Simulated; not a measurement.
# W2PbCuO8, a composed functional: a self-consistent calculation at fixed positions

Program: an electronic-structure code (development build), plane waves with its own PAW datasets. The cell is a known structure type with other elements put in, at an estimated volume, with no exact symmetry. It was generated, and needn't be a real material.

## Input

Lengths are in Å, energies in eV and positions fractional. Keys for the starting density, mixing and convergence are left out.

```yaml
crystal:
  lattice:
    - [6.017178, 0.0, 0.0]
    - [-2.088696, 5.652531, 0.0]
    - [-0.16096, -2.078423, 4.499737]
  atoms:
    - { symbol: W, position: [0.0449, 0.6198, 0.3987] }
    - { symbol: W, position: [0.3816, 0.5812, 0.8943] }
    - { symbol: Pb, position: [0.7119, 0.0995, 0.6489] }
    - { symbol: Cu, position: [0.2125, 0.1007, 0.1463] }
    - { symbol: O, position: [0.167, 0.794, 0.186] }
    - { symbol: O, position: [0.943, 0.847, 0.621] }
    - { symbol: O, position: [0.796, 0.367, 0.119] }
    - { symbol: O, position: [0.204, 0.392, 0.102] }
    - { symbol: O, position: [0.497, 0.365, 0.647] }
    - { symbol: O, position: [0.66, 0.815, 0.096] }
    - { symbol: O, position: [0.047, 0.411, 0.617] }
    - { symbol: O, position: [0.371, 0.792, 0.685] }
kpoints:
  mp_grid: { grid: [3, 4, 4], shift: [0.5, 0.5, 0.5] }
magnetization:
  spin_polarized: false
scf:
  occupations: { method: cold, width: 0.019 }
  lower_state_search: "off"
hamiltonian:
  pseudopotentials: { kind: paw }
  xc: { exchange: { rpbe: 0.76, b88: 0.24 }, correlation: vwn5 }
basis:
  ecutwfc: 420
```

## Result

- Free energy: -44286.0322 eV per cell, -3690.5027 eV per atom (its zero depends on the PAW datasets)
- Energy extrapolated to zero smearing: -44286.0323 eV per cell
- Valence electrons: 109
- k-points at the start of the run: 24
- Spin: not polarised

Electrons near each atom are the smooth valence density's integral over a sphere (radii in Å: W 1.40, Pb 1.40, Cu 1.40, O 0.95). The spheres may overlap, only waves up to 11 Å⁻¹ are summed, and the values aren't ionic charges.

| Atom | Electrons |
|---|---|
| W 1 | 14.24 |
| W 2 | 13.83 |
| Pb 3 | 11.96 |
| Cu 4 | 18.71 |
| O 5 | 5.95 |
| O 6 | 5.87 |
| O 7 | 5.84 |
| O 8 | 5.89 |
| O 9 | 5.79 |
| O 10 | 5.82 |
| O 11 | 5.83 |
| O 12 | 5.83 |

Long-wave Fourier components of the smooth valence density, as its integral over the cell times exp(-iG·r), in electrons:

| h k l | d, Å | Re | Im |
|---|---|---|---|
| 1 0 0 | 5.541 | 7.99 | -20.4 |
| 0 1 0 | 5.132 | -2.59 | 1.64 |
| 1 -1 0 | 4.811 | -4.83 | 3.88 |
| 0 0 1 | 4.500 | 5.39 | -3.21 |
| 0 1 -1 | 4.426 | 3.22 | 0.86 |
| 1 0 -1 | 3.872 | 4.99 | 2.65 |
| 1 -1 1 | 3.739 | -1.67 | -1.13 |
| 1 1 -1 | 3.233 | 16.2 | -36.1 |
| 1 0 1 | 3.207 | -22.5 | -28.4 |
| 1 1 0 | 3.196 | 1.26 | 3.80 |
| 2 -1 0 | 2.967 | -13.8 | -23.3 |
| 1 -1 -1 | 2.966 | 32.2 | 9.12 |
| 1 -2 1 | 2.865 | 17.0 | -27.3 |
| 0 1 1 | 2.843 | -0.53 | -9.19 |

This state isn't known to be the ground state.
